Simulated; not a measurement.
# OH2, PBE: a self-consistent calculation at fixed positions

Program: an electronic-structure code (development build), plane waves with its own PAW datasets. The system is an isolated atom, molecule or cluster in a periodic box.

## Input

Lengths are in Å, energies in eV and positions fractional. Keys for the starting density, mixing and convergence are left out.

```yaml
crystal:
  lattice:
    - [7.661737, 0.0, 0.0]
    - [0.0, 8.089576, 0.0]
    - [0.0, 0.0, 8.705756]
  atoms:
    - { symbol: O, position: [0.494095583, 0.553017576, 0.4789993] }
    - { symbol: H, position: [0.528057632, 0.446982424, 0.415345724] }
    - { symbol: H, position: [0.471942368, 0.512336736, 0.584654276] }
kpoints:
  mp_grid: { grid: [1, 1, 1], shift: [0.0, 0.0, 0.0] }
magnetization:
  spin_polarized: false
scf:
  occupations: { method: fermi_dirac, width: 0.0833 }
  lower_state_search: "off"
hamiltonian:
  pseudopotentials: { kind: paw }
  xc: pbe
basis:
  ecutwfc: 420
```

## Result

- Free energy: -599.0670 eV per cell, -199.6890 eV per atom (its zero depends on the PAW datasets)
- Energy extrapolated to zero smearing: -599.0670 eV per cell
- Valence electrons: 8
- k-points at the start of the run: 1
- Spin: not polarised

Electrons near each atom are the smooth valence density's integral over a sphere (radii in Å: O 0.95, H 0.66). The spheres may overlap, only waves up to 11 Å⁻¹ are summed, and the values aren't ionic charges.

| Atom | Electrons |
|---|---|
| O 1 | 5.85 |
| H 2 | 0.85 |
| H 3 | 0.99 |

Long-wave Fourier components of the smooth valence density, as its integral over the cell times exp(-iG·r), in electrons:

| h k l | d, Å | Re | Im |
|---|---|---|---|
| 0 0 1 | 8.706 | -7.42 | -0.83 |
| 0 1 0 | 8.090 | -7.19 | 1.88 |
| 1 0 0 | 7.662 | -7.46 | -0.23 |
| 0 1 1 | 5.926 | 6.82 | -1.07 |
| 0 1 -1 | 5.926 | 6.52 | -2.52 |
| 1 0 1 | 5.752 | 6.97 | 0.99 |
| 1 0 -1 | 5.752 | 6.88 | -0.56 |
| 1 1 0 | 5.563 | 6.81 | -1.55 |
| 1 -1 0 | 5.563 | 6.62 | 1.97 |
| 1 1 1 | 4.688 | -6.51 | 0.78 |
| 1 1 -1 | 4.688 | -6.14 | 2.19 |
| 1 -1 1 | 4.688 | -6.06 | -2.54 |
| 1 -1 -1 | 4.688 | -6.25 | -1.23 |
| 0 0 2 | 4.353 | 5.95 | 1.44 |

This state isn't known to be the ground state.
